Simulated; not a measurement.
# Ni2O4H2, PBE with spin-orbit coupling: a self-consistent calculation at fixed positions

Program: an electronic-structure code (development build), plane waves with its own PAW datasets. The cell is a known structure type with other elements put in, at an estimated volume. It was generated, and needn't be a real material.

## Input

Lengths are in Å, energies in eV and positions fractional. Keys for the starting density, mixing and convergence are left out.

```yaml
crystal:
  lattice:
    - [1.430626, 2.477915, 0.0]
    - [-1.430626, 2.477915, 0.0]
    - [0.0, 0.0, 8.824282]
  atoms:
    - { symbol: Ni, position: [0.0, 0.0, 0.0], spin: 2, spin_axis: [0.0, 0.0, 1.0] }
    - { symbol: Ni, position: [0.0, 0.0, 0.5], spin: -2, spin_axis: [0.0, 0.0, 1.0] }
    - { symbol: O, position: [0.33333, 0.33334, 0.1077] }
    - { symbol: O, position: [0.66666, 0.66667, 0.6077] }
    - { symbol: O, position: [0.33333, 0.33334, 0.3923] }
    - { symbol: O, position: [0.66667, 0.66667, 0.8923] }
    - { symbol: H, position: [0.33333, 0.33334, 0.25] }
    - { symbol: H, position: [0.66666, 0.66667, 0.75] }
kpoints:
  mp_grid: { grid: [7, 7, 2], shift: [0.0, 0.0, 0.5] }
magnetization:
  noncollinear: true
  spin_orbit: true
scf:
  occupations: { method: methfessel_paxton, width: 0.0663 }
hamiltonian:
  pseudopotentials: { kind: paw_fr }
  xc: pbe
basis:
  ecutwfc: 420
```

## Result

- Free energy: -13978.0341 eV per cell, -1747.2543 eV per atom (its zero depends on the PAW datasets)
- Energy extrapolated to zero smearing: -13978.0342 eV per cell
- Valence electrons: 62
- k-points at the start of the run: 8
- Spin: spinor wavefunctions
- Total spin moment of the cell: about (0.0, 0.0, 0.0) μB

Electrons near each atom are the smooth valence density's integral over a sphere (radii in Å: Ni 1.38, O 0.95, H 0.66). The spheres may overlap, only waves up to 11 Å⁻¹ are summed, and the values aren't ionic charges. The spin moments are the program's own, under a smooth weight round each atom that overlaps its neighbours', so an atom can show some of a neighbour's spin and they needn't add up to the total.

| Atom | Electrons | Spin moment (x, y, z), μB |
|---|---|---|
| Ni 1 | 18.82 | 0.00, 0.00, 0.72 |
| Ni 2 | 18.82 | 0.00, 0.00, -0.72 |
| O 3 | 5.75 | 0.00, 0.00, 0.16 |
| O 4 | 5.75 | 0.00, 0.00, -0.16 |
| O 5 | 5.75 | 0.00, 0.00, -0.16 |
| O 6 | 5.75 | 0.00, 0.00, 0.16 |
| H 7 | 0.74 | 0.00, 0.00, 0.00 |
| H 8 | 0.74 | 0.00, 0.00, 0.00 |

Long-wave Fourier components of the smooth valence density, as its integral over the cell times exp(-iG·r), in electrons:

| h k l | d, Å | Re | Im |
|---|---|---|---|
| 0 0 2 | 4.412 | 34.0 | 0.00 |
| 0 1 0 | 2.478 | 16.2 | 0.00 |
| 1 0 0 | 2.478 | 16.2 | 0.00 |
| 1 1 0 | 2.478 | 16.2 | 0.00 |
| 0 1 1 | 2.386 | -8.73 | 0.00 |
| 0 1 -1 | 2.386 | 8.73 | 0.00 |
| 1 0 1 | 2.386 | -8.73 | 0.00 |
| 1 0 -1 | 2.386 | 8.73 | 0.00 |
| 1 1 1 | 2.386 | 8.73 | 0.00 |
| 1 1 -1 | 2.386 | -8.73 | 0.00 |
| 0 0 4 | 2.206 | 10.9 | 0.00 |
| 0 1 2 | 2.160 | 21.1 | 0.00 |
| 0 1 -2 | 2.160 | 21.1 | 0.00 |
| 1 0 2 | 2.160 | 21.1 | 0.00 |

This state isn't known to be the ground state.
